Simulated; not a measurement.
# Cs2Cl4Ag2, PBE: a self-consistent calculation at fixed positions

Program: an electronic-structure code (development build), plane waves with its own PAW datasets. The cell is strained, with displaced atoms. It was generated, and needn't be a real material.

## Input

Lengths are in Å, energies in eV and positions fractional. Keys for the starting density, mixing and convergence are left out.

```yaml
crystal:
  lattice:
    - [4.248329, 0.028619, 0.013936]
    - [2.061349, -9.493694, 0.013637]
    - [-0.018115, 0.003949, -5.545637]
  atoms:
    - { symbol: Cs, position: [0.572927, 0.825699, 0.75029] }
    - { symbol: Cs, position: [0.428182, 0.165949, 0.255365] }
    - { symbol: Cl, position: [0.223567, 0.558926, 0.760304] }
    - { symbol: Cl, position: [0.791223, 0.439718, 0.250178] }
    - { symbol: Ag, position: [0.81493, 0.399966, 0.744975] }
    - { symbol: Ag, position: [0.196051, 0.600397, 0.241736] }
    - { symbol: Cl, position: [0.940145, 0.137028, 0.759499] }
    - { symbol: Cl, position: [0.083158, 0.861942, 0.245429] }
kpoints:
  mp_grid: { grid: [4, 2, 3], shift: [0.0, 0.0, 0.0] }
magnetization:
  spin_polarized: false
scf:
  occupations: { method: fermi_dirac }
  lower_state_search: "off"
hamiltonian:
  pseudopotentials: { kind: paw }
  xc: pbe
basis:
  ecutwfc: 420
```

## Result

- Free energy: -30850.1846 eV per cell, -3856.2731 eV per atom (its zero depends on the PAW datasets)
- Energy extrapolated to zero smearing: -30850.1846 eV per cell
- Valence electrons: 84
- k-points at the start of the run: 14
- Spin: not polarised

Electrons near each atom are the smooth valence density's integral over a sphere (radii in Å: Cs 1.40, Cl 1.28, Ag 1.40). The spheres may overlap, only waves up to 11 Å⁻¹ are summed, and the values aren't ionic charges.

| Atom | Electrons |
|---|---|
| Cs 1 | 6.70 |
| Cs 2 | 6.70 |
| Cl 3 | 6.25 |
| Cl 4 | 6.24 |
| Ag 5 | 17.96 |
| Ag 6 | 17.97 |
| Cl 7 | 6.23 |
| Cl 8 | 6.23 |

Long-wave Fourier components of the smooth valence density, as its integral over the cell times exp(-iG·r), in electrons:

| h k l | d, Å | Re | Im |
|---|---|---|---|
| 0 1 0 | 9.507 | -25.4 | 0.20 |
| 0 0 1 | 5.545 | 1.02 | 0.00 |
| 0 1 -1 | 4.793 | -13.7 | 1.23 |
| 0 1 1 | 4.787 | 13.0 | 0.69 |
| 0 2 0 | 4.754 | 9.95 | -0.28 |
| 1 0 0 | 4.158 | 13.4 | -1.11 |
| 1 1 0 | 4.134 | 10.4 | -1.16 |
| 0 2 -1 | 3.612 | 19.4 | -1.14 |
| 0 2 1 | 3.607 | -18.8 | -1.53 |
| 1 -1 0 | 3.551 | -26.7 | 0.87 |
| 1 2 0 | 3.507 | -22.6 | 0.84 |
| 1 0 -1 | 3.336 | 24.6 | -2.00 |
| 1 1 -1 | 3.325 | -25.1 | 1.94 |
| 1 0 1 | 3.317 | -23.4 | -0.46 |

This state isn't known to be the ground state.
